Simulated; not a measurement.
# Bi2InTe2S2, ωPBEh: a self-consistent calculation at fixed positions

Program: an electronic-structure code (development build), plane waves with its own PAW datasets. The cell is a known structure type with other elements put in, then strained and with its atoms displaced. It was generated, and needn't be a real material.

## Input

Lengths are in Å, energies in eV and positions fractional. Keys for the starting density, mixing and convergence are left out.

```yaml
crystal:
  lattice:
    - [2.272112, 3.718932, 0.006484]
    - [-2.105413, 3.622688, -0.112578]
    - [0.320043, -2.640444, 13.062999]
  atoms:
    - { symbol: Bi, position: [0.569611, 0.598031, 0.745918] }
    - { symbol: Bi, position: [0.408339, 0.414341, 0.254986] }
    - { symbol: In, position: [0.990491, 0.011895, 0.005222] }
    - { symbol: Te, position: [0.863221, 0.882159, 0.61183] }
    - { symbol: Te, position: [0.151469, 0.108717, 0.389694] }
    - { symbol: S, position: [0.2969, 0.294095, 0.879666] }
    - { symbol: S, position: [0.704994, 0.729278, 0.127859] }
kpoints:
  mp_grid: { grid: [3, 3, 1], shift: [0, 0, 0] }
magnetization:
  spin_polarized: false
scf:
  occupations: { method: fermi_dirac }
hamiltonian:
  pseudopotentials: { kind: paw }
  xc: wpbeh
basis:
  ecutwfc: 420
```

## Result

The hybrid ran on the mesh above. Its free energy and density were then corrected to a 5×5×2 mesh, by adding the change that a PBE run showed between the two meshes.

- Free energy: -46144.2246 eV per cell, -6592.0321 eV per atom (its zero depends on the PAW datasets)
- Valence electrons: 87
- k-points at the start of the run: 5
- Spin: not polarised

Electrons near each atom are the smooth valence density's integral over a sphere (radii in Å: Bi 1.40, In 1.40, Te 1.40, S 1.32). The spheres may overlap, only waves up to 11 Å⁻¹ are summed, and the values aren't ionic charges.

| Atom | Electrons |
|---|---|
| Bi 1 | 12.63 |
| Bi 2 | 12.66 |
| In 3 | 11.19 |
| Te 4 | 14.05 |
| Te 5 | 14.06 |
| S 6 | 5.19 |
| S 7 | 5.22 |

Long-wave Fourier components of the smooth valence density, as its integral over the cell times exp(-iG·r), in electrons:

| h k l | d, Å | Re | Im |
|---|---|---|---|
| 0 0 1 | 13.008 | -3.83 | -0.49 |
| 0 0 2 | 6.504 | -9.08 | -0.63 |
| 0 0 3 | 4.336 | 17.8 | -0.73 |
| 1 0 0 | 3.826 | 3.76 | -1.26 |
| 1 0 -1 | 3.736 | 12.9 | 1.36 |
| 1 1 -1 | 3.661 | 4.63 | -0.47 |
| 0 1 -1 | 3.659 | 10.1 | -0.57 |
| 0 1 0 | 3.642 | 8.05 | 0.53 |
| 1 0 1 | 3.608 | -17.8 | 0.64 |
| 1 1 0 | 3.583 | 10.3 | 0.61 |
| 1 1 -2 | 3.468 | -17.0 | 0.22 |
| 0 1 -2 | 3.413 | 5.58 | -0.80 |
| 1 0 -2 | 3.394 | 3.09 | 2.41 |
| 0 1 1 | 3.373 | -18.1 | -1.33 |

This state isn't known to be the ground state.
